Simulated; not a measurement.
# F8K2Au2, PBE: a self-consistent calculation at fixed positions

Program: an electronic-structure code (development build), plane waves with its own PAW datasets. The cell is a known structure type with other elements put in, then strained and with its atoms displaced. It was generated, and needn't be a real material.

## Input

Lengths are in Å, energies in eV and positions fractional. Keys for the starting density, mixing and convergence are left out.

```yaml
crystal:
  lattice:
    - [4.686779, -0.071082, 0.04566]
    - [2.454333, -7.424553, -0.017292]
    - [-0.056626, -0.03188, -5.501256]
  atoms:
    - { symbol: F, position: [0.929396, 0.13218, 0.966516] }
    - { symbol: F, position: [0.074353, 0.86231, 0.46967] }
    - { symbol: F, position: [0.472792, 0.039205, 0.667068] }
    - { symbol: F, position: [0.512414, 0.962833, 0.168002] }
    - { symbol: F, position: [0.307512, 0.393545, 0.755568] }
    - { symbol: F, position: [0.6931, 0.60775, 0.264409] }
    - { symbol: F, position: [0.33538, 0.34166, 0.245442] }
    - { symbol: F, position: [0.660768, 0.661814, 0.748907] }
    - { symbol: K, position: [0.131154, 0.726696, 0.004091] }
    - { symbol: K, position: [0.860579, 0.276575, 0.504401] }
    - { symbol: Au, position: [0.398058, 0.189854, 0.983313] }
    - { symbol: Au, position: [0.598208, 0.813929, 0.476422] }
kpoints:
  mp_grid: { grid: [4, 3, 3], shift: [0.5, 0.0, 0.5] }
magnetization:
  spin_polarized: false
scf:
  occupations: { method: fermi_dirac }
  lower_state_search: "off"
hamiltonian:
  pseudopotentials: { kind: paw }
  xc: pbe
basis:
  ecutwfc: 420
```

## Result

- Free energy: -35837.2248 eV per cell, -2986.4354 eV per atom (its zero depends on the PAW datasets)
- Energy extrapolated to zero smearing: -35837.1598 eV per cell
- Valence electrons: 112
- k-points at the start of the run: 18
- Spin: not polarised

Electrons near each atom are the smooth valence density's integral over a sphere (radii in Å: F 0.96, K 1.40, Au 1.40). The spheres may overlap, only waves up to 11 Å⁻¹ are summed, and the values aren't ionic charges.

| Atom | Electrons |
|---|---|
| F 1 | 6.64 |
| F 2 | 6.64 |
| F 3 | 6.73 |
| F 4 | 6.76 |
| F 5 | 6.68 |
| F 6 | 6.70 |
| F 7 | 6.75 |
| F 8 | 6.73 |
| K 9 | 7.82 |
| K 10 | 7.82 |
| Au 11 | 18.26 |
| Au 12 | 18.25 |

Long-wave Fourier components of the smooth valence density, as its integral over the cell times exp(-iG·r), in electrons:

| h k l | d, Å | Re | Im |
|---|---|---|---|
| 0 1 0 | 7.386 | 14.8 | 0.06 |
| 0 0 1 | 5.500 | -0.19 | -0.51 |
| 1 1 0 | 4.505 | -26.7 | -0.28 |
| 0 1 1 | 4.436 | 5.66 | -22.7 |
| 1 0 0 | 4.427 | -26.9 | -0.83 |
| 0 1 -1 | 4.387 | -5.30 | -22.4 |
| 0 2 0 | 3.693 | -23.7 | 0.57 |
| 1 1 -1 | 3.513 | 2.28 | 17.4 |
| 1 0 -1 | 3.487 | -2.42 | -19.1 |
| 1 1 1 | 3.458 | -2.42 | 18.4 |
| 1 2 0 | 3.447 | 8.73 | -0.59 |
| 1 0 1 | 3.411 | 3.24 | -17.8 |
| 1 -1 0 | 3.344 | 10.4 | -0.57 |
| 0 2 1 | 3.083 | 7.65 | -27.0 |

This state isn't known to be the ground state.
